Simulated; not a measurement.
# Pt8Bi16, a composed functional: a self-consistent calculation at fixed positions

Program: an electronic-structure code (development build), plane waves with its own PAW datasets. The cell is a crystal's, with a point defect. It was generated, and needn't be a real material.

## Input

Lengths are in Å, energies in eV and positions fractional. Keys for the starting density, mixing and convergence are left out.

```yaml
crystal:
  lattice:
    - [13.512057, -0.082908, -0.153205]
    - [-0.041454, 6.666101, 0.051726]
    - [-0.076603, 0.051726, 6.63919]
  atoms:
    - { symbol: Pt, position: [0.009372, 0.002729, 0.058653] }
    - { symbol: Pt, position: [0.508321, 0.973935, 0.985564] }
    - { symbol: Pt, position: [0.249433, 0.996528, 0.507004] }
    - { symbol: Pt, position: [0.755564, 0.008531, 0.495778] }
    - { symbol: Pt, position: [0.250268, 0.493777, 0.03781] }
    - { symbol: Pt, position: [0.749073, 0.496945, 0.991658] }
    - { symbol: Pt, position: [0.98476, 0.503764, 0.508078] }
    - { symbol: Bi, position: [0.499276, 0.500387, 0.516085] }
    - { symbol: Bi, position: [0.190301, 0.347043, 0.374417] }
    - { symbol: Bi, position: [0.674103, 0.405947, 0.382125] }
    - { symbol: Bi, position: [0.070056, 0.577673, 0.863641] }
    - { symbol: Bi, position: [0.569306, 0.628422, 0.865075] }
    - { symbol: Bi, position: [0.428903, 0.16128, 0.59768] }
    - { symbol: Bi, position: [0.944581, 0.097725, 0.629537] }
    - { symbol: Bi, position: [0.294974, 0.874713, 0.142939] }
    - { symbol: Bi, position: [0.799008, 0.860162, 0.1424] }
    - { symbol: Bi, position: [0.32697, 0.618739, 0.65032] }
    - { symbol: Bi, position: [0.811174, 0.609063, 0.63443] }
    - { symbol: Bi, position: [0.440774, 0.366609, 0.13299] }
    - { symbol: Bi, position: [0.941018, 0.40325, 0.120073] }
    - { symbol: Bi, position: [0.069624, 0.880353, 0.368445] }
    - { symbol: Pt, position: [0.564931, 0.850616, 0.389974] }
    - { symbol: Bi, position: [0.175639, 0.145606, 0.85817] }
    - { symbol: Bi, position: [0.677282, 0.129456, 0.89898] }
kpoints:
  mp_grid: { grid: [2, 3, 3], shift: [0.5, 0.0, 0.0] }
magnetization:
  spin_polarized: false
scf:
  occupations: { method: fermi_dirac }
  lower_state_search: "off"
hamiltonian:
  pseudopotentials: { kind: paw }
  xc:
    exchange: { pbe: { weight: 1.0, kappa: 0.523, mu: 0.1292 } }
    correlation: lda
basis:
  ecutwfc: 420
```

## Result

- Free energy: -296954.7011 eV per cell, -12373.1125 eV per atom (its zero depends on the PAW datasets)
- Energy extrapolated to zero smearing: -296954.4930 eV per cell
- Valence electrons: 384
- k-points at the start of the run: 9
- Spin: not polarised

Electrons near each atom are the smooth valence density's integral over a sphere (radii in Å: Pt 1.40, Bi 1.40). The spheres may overlap, only waves up to 11 Å⁻¹ are summed, and the values aren't ionic charges.

| Atom | Electrons |
|---|---|
| Pt 1 | 17.18 |
| Pt 2 | 17.03 |
| Pt 3 | 17.24 |
| Pt 4 | 16.98 |
| Pt 5 | 17.19 |
| Pt 6 | 17.20 |
| Pt 7 | 17.11 |
| Bi 8 | 13.55 |
| Bi 9 | 12.99 |
| Bi 10 | 13.03 |
| Bi 11 | 13.02 |
| Bi 12 | 13.10 |
| Bi 13 | 13.04 |
| Bi 14 | 12.91 |
| Bi 15 | 12.92 |
| Bi 16 | 12.95 |
| Bi 17 | 13.00 |
| Bi 18 | 13.02 |
| Bi 19 | 12.96 |
| Bi 20 | 12.99 |
| Bi 21 | 13.19 |
| Pt 22 | 16.87 |
| Bi 23 | 12.96 |
| Bi 24 | 12.99 |

Long-wave Fourier components of the smooth valence density, as its integral over the cell times exp(-iG·r), in electrons:

| h k l | d, Å | Re | Im |
|---|---|---|---|
| 1 0 0 | 13.509 | -1.08 | 0.90 |
| 2 0 0 | 6.754 | -1.32 | -11.2 |
| 0 1 0 | 6.665 | -3.47 | 1.89 |
| 0 0 1 | 6.637 | -3.89 | -7.16 |
| 1 0 -1 | 6.011 | 3.28 | 3.72 |
| 1 -1 0 | 6.006 | 8.85 | 2.12 |
| 1 1 0 | 5.949 | -10.0 | -10.2 |
| 1 0 1 | 5.904 | -1.71 | -3.44 |
| 2 0 -1 | 4.789 | 1.02 | -11.7 |
| 2 -1 0 | 4.773 | 0.24 | -9.94 |
| 0 1 1 | 4.740 | -4.28 | -12.0 |
| 2 1 0 | 4.716 | 2.40 | -7.91 |
| 2 0 1 | 4.681 | -4.98 | -6.94 |
| 0 1 -1 | 4.667 | -13.6 | 7.91 |

This state isn't known to be the ground state.
